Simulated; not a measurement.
# PNd, r2SCAN: a self-consistent calculation at fixed positions

Program: an electronic-structure code (development build), plane waves with its own PAW datasets. The cell matches entry 1538750 of the Crystallography Open Database, at 1.083 times its volume per atom.

## Input

Lengths are in Å, energies in eV and positions fractional. Keys for the starting density, mixing and convergence are left out.

```yaml
crystal:
  lattice:
    - [0.0, 2.917484, 2.917484]
    - [2.917484, 0.0, 2.917484]
    - [2.917484, 2.917484, 0.0]
  atoms:
    - { symbol: P, position: [0.5, 0.5, 0.5] }
    - { symbol: Nd, position: [0.0, 0.0, 0.0] }
kpoints:
  mp_grid: { grid: [5, 5, 5], shift: [0.0, 0.0, 0.0] }
magnetization:
  spin_polarized: false
scf:
  occupations: { method: fermi_dirac }
  lower_state_search: standard
hamiltonian:
  pseudopotentials: { kind: paw }
  xc: r2scan
basis:
  ecutwfc: 500
```

## Result

- Free energy: -8105.0500 eV per cell, -4052.5250 eV per atom (its zero depends on the PAW datasets)
- Energy extrapolated to zero smearing: -8104.8737 eV per cell
- Valence electrons: 19
- k-points at the start of the run: 63 (the crystal's symmetry wasn't imposed)
- Spin: not polarised

Electrons near each atom are the smooth valence density's integral over a sphere (radii in Å: P 1.39, Nd 1.40). The spheres may overlap, only waves up to 11 Å⁻¹ are summed, and the values aren't ionic charges.

| Atom | Electrons |
|---|---|
| P 1 | 4.60 |
| Nd 2 | 11.47 |

Long-wave Fourier components of the smooth valence density, as its integral over the cell times exp(-iG·r), in electrons:

| h k l | d, Å | Re | Im |
|---|---|---|---|
| 0 0 1 | 3.369 | 5.10 | 0.00 |
| 0 1 0 | 3.369 | 5.12 | 0.00 |
| 1 0 0 | 3.369 | 5.10 | 0.00 |
| 1 1 1 | 3.369 | 5.10 | 0.00 |
| 0 1 1 | 2.917 | 7.99 | 0.00 |
| 1 0 1 | 2.917 | 7.99 | 0.00 |
| 1 1 0 | 2.917 | 7.99 | 0.00 |
| 1 -1 0 | 2.063 | 3.75 | 0.00 |
| 0 1 -1 | 2.063 | 3.75 | 0.00 |
| 1 0 -1 | 2.063 | 3.76 | 0.00 |
| 1 2 1 | 2.063 | 3.75 | 0.00 |
| 2 1 1 | 2.063 | 3.76 | 0.00 |
| 1 1 2 | 2.063 | 3.76 | 0.00 |
| 0 2 1 | 1.759 | 2.19 | 0.00 |

This state isn't known to be the ground state.
